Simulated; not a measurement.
# Tl2IO4Lu, a composed functional: a self-consistent calculation at fixed positions

Program: an electronic-structure code (development build), plane waves with its own PAW datasets. The cell is a known structure type with other elements put in, then strained and with its atoms displaced. It was generated, and needn't be a real material.

## Input

Lengths are in Å, energies in eV and positions fractional. Keys for the starting density, mixing and convergence are left out.

```yaml
crystal:
  lattice:
    - [3.912972, 0.001302, -0.000677]
    - [0.001302, 3.879392, 0.003467]
    - [-0.001668, 0.008548, 9.645467]
  atoms:
    - { symbol: Tl, position: [0.468227, 0.523178, 0.734657] }
    - { symbol: Tl, position: [0.503752, 0.488231, 0.250095] }
    - { symbol: I, position: [0.001629, 0.996094, 0.497489] }
    - { symbol: O, position: [0.496884, 0.991321, 0.856563] }
    - { symbol: O, position: [0.998858, 0.489748, 0.859628] }
    - { symbol: O, position: [0.504097, 0.990246, 0.13966] }
    - { symbol: O, position: [0.988409, 0.491652, 0.148167] }
    - { symbol: Lu, position: [0.016401, 0.006141, 0.003143] }
kpoints:
  mp_grid: { grid: [5, 5, 2], shift: [0.0, 0.0, 0.5] }
magnetization:
  spin_polarized: false
scf:
  occupations: { method: fermi_dirac }
  lower_state_search: "off"
hamiltonian:
  pseudopotentials: { kind: paw }
  xc: { exchange: r2scan, correlation: pbesol }
basis:
  ecutwfc: 500
```

## Result

- Free energy: -47520.0161 eV per cell, -5940.0020 eV per atom (its zero depends on the PAW datasets)
- Energy extrapolated to zero smearing: -47519.9844 eV per cell
- Valence electrons: 92
- k-points at the start of the run: 25
- Spin: not polarised

Electrons near each atom are the smooth valence density's integral over a sphere (radii in Å: Tl 1.40, I 1.40, O 0.95, Lu 1.40). The spheres may overlap, only waves up to 11 Å⁻¹ are summed, and the values aren't ionic charges.

| Atom | Electrons |
|---|---|
| Tl 1 | 11.14 |
| Tl 2 | 11.23 |
| I 3 | 15.08 |
| O 4 | 5.64 |
| O 5 | 5.65 |
| O 6 | 5.70 |
| O 7 | 5.69 |
| Lu 8 | 22.80 |

Long-wave Fourier components of the smooth valence density, as its integral over the cell times exp(-iG·r), in electrons:

| h k l | d, Å | Re | Im |
|---|---|---|---|
| 0 0 1 | 9.646 | 21.3 | -0.85 |
| 0 0 2 | 4.823 | 10.2 | -2.17 |
| 1 0 0 | 3.913 | 14.7 | -3.19 |
| 0 1 0 | 3.879 | 14.7 | 0.16 |
| 1 0 -1 | 3.626 | 5.61 | -0.82 |
| 1 0 1 | 3.626 | 9.97 | -1.96 |
| 0 1 1 | 3.601 | 6.46 | -1.37 |
| 0 1 -1 | 3.597 | 9.87 | -0.87 |
| 0 0 3 | 3.215 | -7.90 | -0.90 |
| 1 0 -2 | 3.039 | 40.7 | -1.93 |
| 1 0 2 | 3.038 | 41.0 | 0.33 |
| 0 1 2 | 3.025 | 41.7 | -0.07 |
| 0 1 -2 | 3.020 | 41.1 | -1.63 |
| 1 1 0 | 2.756 | 21.0 | -2.84 |

This state isn't known to be the ground state.
